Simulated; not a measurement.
# Pt3Yb, a composed functional: a self-consistent calculation at fixed positions

Program: an electronic-structure code (development build), plane waves with its own PAW datasets. The cell is a known structure type with other elements put in, at an estimated volume. It was generated, and needn't be a real material.

## Input

Lengths are in Å, energies in eV and positions fractional. Keys for the starting density, mixing and convergence are left out.

```yaml
crystal:
  lattice:
    - [4.036895, 0.0, 0.0]
    - [0.0, 4.036895, 0.0]
    - [0.0, 0.0, 4.036895]
  atoms:
    - { symbol: Pt, position: [0.0, 0.5, 0.5] }
    - { symbol: Pt, position: [0.5, 0.0, 0.5] }
    - { symbol: Pt, position: [0.5, 0.5, 0.0] }
    - { symbol: Yb, position: [0.0, 0.0, 0.0] }
kpoints:
  mp_grid: { grid: [3, 3, 3], shift: [0, 0, 0] }
magnetization:
  spin_polarized: false
scf:
  occupations: { method: gaussian, width: 0.1409 }
hamiltonian:
  pseudopotentials: { kind: paw }
  xc:
    exchange: pbe
    correlation: pbe
    exx: { coeff: 0.351, omega: 0.254 }
basis:
  ecutwfc: 420
```

## Result

The hybrid ran on the mesh above. Its free energy and density were then corrected to a 5×5×5 mesh, by adding the change that a PBE run showed between the two meshes.

- Free energy: -51374.1689 eV per cell, -12843.5422 eV per atom (its zero depends on the PAW datasets)
- Valence electrons: 78
- Spin: not polarised

Electrons near each atom are the smooth valence density's integral over a sphere (radii in Å: Pt 1.40, Yb 1.40). The spheres may overlap, only waves up to 11 Å⁻¹ are summed, and the values aren't ionic charges.

| Atom | Electrons |
|---|---|
| Pt 1 | 17.08 |
| Pt 2 | 17.07 |
| Pt 3 | 17.08 |
| Yb 4 | 22.44 |

Long-wave Fourier components of the smooth valence density, as its integral over the cell times exp(-iG·r), in electrons:

| h k l | d, Å | Re | Im |
|---|---|---|---|
| 0 0 1 | 4.037 | 5.62 | 0.00 |
| 0 1 0 | 4.037 | 5.62 | 0.00 |
| 1 0 0 | 4.037 | 5.62 | 0.00 |
| 0 1 1 | 2.854 | 5.66 | 0.00 |
| 0 1 -1 | 2.854 | 5.66 | 0.00 |
| 1 0 1 | 2.854 | 5.66 | 0.00 |
| 1 0 -1 | 2.854 | 5.66 | 0.00 |
| 1 1 0 | 2.854 | 5.66 | 0.00 |
| 1 -1 0 | 2.854 | 5.66 | 0.00 |
| 1 1 1 | 2.331 | 38.1 | 0.00 |
| 1 1 -1 | 2.331 | 38.1 | 0.00 |
| 1 -1 1 | 2.331 | 38.1 | 0.00 |
| 1 -1 -1 | 2.331 | 38.1 | 0.00 |
| 0 0 2 | 2.018 | 31.5 | 0.00 |

This state isn't known to be the ground state.
